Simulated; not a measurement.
# PdICs2Br4, r2SCAN: a self-consistent calculation at fixed positions

Program: an electronic-structure code (development build), plane waves with its own PAW datasets. The cell is a crystal's, with a point defect. It was generated, and needn't be a real material.

## Input

Lengths are in Å, energies in eV and positions fractional. Keys for the starting density, mixing and convergence are left out.

```yaml
crystal:
  lattice:
    - [-4.269283, 4.275363, 4.363554]
    - [4.533236, -4.443948, 4.767732]
    - [3.812017, 3.986681, -4.521086]
  atoms:
    - { symbol: Pd, position: [1.0e-06, 0.000597, 0.994634] }
    - { symbol: I, position: [0.361732, 0.342808, 0.010116] }
    - { symbol: Cs, position: [0.731763, 0.218878, 0.485944] }
    - { symbol: Cs, position: [0.25318, 0.753768, 0.505162] }
    - { symbol: Br, position: [0.199924, 0.214605, 0.406777] }
    - { symbol: Br, position: [0.188199, 0.811568, 0.016487] }
    - { symbol: Br, position: [0.807479, 0.823633, 0.614798] }
    - { symbol: Br, position: [0.805803, 0.22799, 0.015395] }
kpoints:
  mp_grid: { grid: [3, 3, 3], shift: [0.5, 0.5, 0.5] }
magnetization:
  spin_polarized: false
scf:
  occupations: { method: fermi_dirac }
  lower_state_search: "off"
hamiltonian:
  pseudopotentials: { kind: paw }
  xc: r2scan
basis:
  ecutwfc: 500
```

## Result

- Free energy: -37064.8814 eV per cell, -4633.1102 eV per atom (its zero depends on the PAW datasets)
- Energy extrapolated to zero smearing: -37064.7923 eV per cell
- Valence electrons: 81
- k-points at the start of the run: 14
- Spin: not polarised

Electrons near each atom are the smooth valence density's integral over a sphere (radii in Å: Pd 1.40, I 1.40, Cs 1.40, Br 1.40). The spheres may overlap, only waves up to 11 Å⁻¹ are summed, and the values aren't ionic charges.

| Atom | Electrons |
|---|---|
| Pd 1 | 17.72 |
| I 2 | 15.00 |
| Cs 3 | 6.68 |
| Cs 4 | 6.68 |
| Br 5 | 6.23 |
| Br 6 | 6.20 |
| Br 7 | 6.45 |
| Br 8 | 6.09 |

Long-wave Fourier components of the smooth valence density, as its integral over the cell times exp(-iG·r), in electrons:

| h k l | d, Å | Re | Im |
|---|---|---|---|
| 0 1 0 | 6.313 | 16.2 | -13.3 |
| 0 1 -1 | 6.207 | 14.4 | -13.8 |
| 1 -1 0 | 6.184 | 19.7 | -1.41 |
| 1 0 0 | 6.008 | 13.4 | -11.3 |
| 1 0 -1 | 5.974 | 14.8 | -11.7 |
| 0 0 1 | 5.548 | 19.7 | -1.24 |
| 1 1 -1 | 4.558 | 18.6 | 10.1 |
| 1 -1 -1 | 4.149 | 22.3 | -4.64 |
| 1 -1 1 | 4.111 | 21.7 | -2.39 |
| 0 2 -1 | 3.790 | 17.5 | 11.1 |
| 1 -2 0 | 3.657 | 3.34 | 9.62 |
| 1 -2 1 | 3.623 | 5.65 | 10.5 |
| 2 0 -1 | 3.559 | 20.2 | 10.8 |
| 1 1 0 | 3.548 | 19.1 | 12.1 |

This state isn't known to be the ground state.
